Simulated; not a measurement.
# SeFe, PBE: a self-consistent calculation at fixed positions

Program: an electronic-structure code (development build), plane waves with its own PAW datasets. The cell is a known structure type with other elements put in, then strained and with its atoms displaced. It was generated, and needn't be a real material.

## Input

Lengths are in Å, energies in eV and positions fractional. Keys for the starting density, mixing and convergence are left out.

```yaml
crystal:
  lattice:
    - [0.001641, 2.685552, 2.704956]
    - [2.710918, -0.002185, 2.708781]
    - [2.724113, 2.702573, -0.01538]
  atoms:
    - { symbol: Se, position: [0.978527, 0.025335, 0.02061] }
    - { symbol: Fe, position: [0.278445, 0.23531, 0.247217] }
kpoints:
  mp_grid: { grid: [6, 6, 6], shift: [0.0, 0.0, 0.5] }
magnetization:
  spin_polarized: false
scf:
  occupations: { method: fermi_dirac }
  lower_state_search: "off"
hamiltonian:
  pseudopotentials: { kind: paw }
  xc: pbe
basis:
  ecutwfc: 420
```

## Result

- Free energy: -9949.1844 eV per cell, -4974.5922 eV per atom (its zero depends on the PAW datasets)
- Energy extrapolated to zero smearing: -9949.1375 eV per cell
- Valence electrons: 32
- k-points at the start of the run: 108
- Spin: not polarised

Electrons near each atom are the smooth valence density's integral over a sphere (radii in Å: Se 1.40, Fe 1.40). The spheres may overlap, only waves up to 11 Å⁻¹ are summed, and the values aren't ionic charges.

| Atom | Electrons |
|---|---|
| Se 1 | 15.31 |
| Fe 2 | 15.83 |

Long-wave Fourier components of the smooth valence density, as the integral over the cell of the density times exp(-iG·r), in electrons:

| h k l | d, Å | Re | Im |
|---|---|---|---|
| 0 0 1 | 3.145 | 11.3 | -13.2 |
| 0 1 0 | 3.125 | 12.1 | -13.4 |
| 1 1 1 | 3.122 | 11.8 | 9.95 |
| 1 0 0 | 3.119 | 8.91 | -9.99 |
| 0 1 1 | 2.717 | -1.00 | -4.10 |
| 1 1 0 | 2.715 | -0.60 | 0.70 |
| 1 0 1 | 2.695 | -0.51 | 1.79 |
| 1 0 -1 | 1.924 | 15.2 | 0.37 |
| 0 1 -1 | 1.919 | 15.6 | 0.38 |
| 1 1 2 | 1.919 | 15.2 | -2.50 |
| 1 2 1 | 1.916 | 15.2 | -2.10 |
| 1 -1 0 | 1.908 | 14.8 | -0.01 |
| 2 1 1 | 1.906 | 15.1 | -2.11 |
| 0 1 2 | 1.642 | 4.79 | 4.11 |

This state isn't known to be the ground state. Spin polarisation was switched off, and a magnetic state may lie much lower.
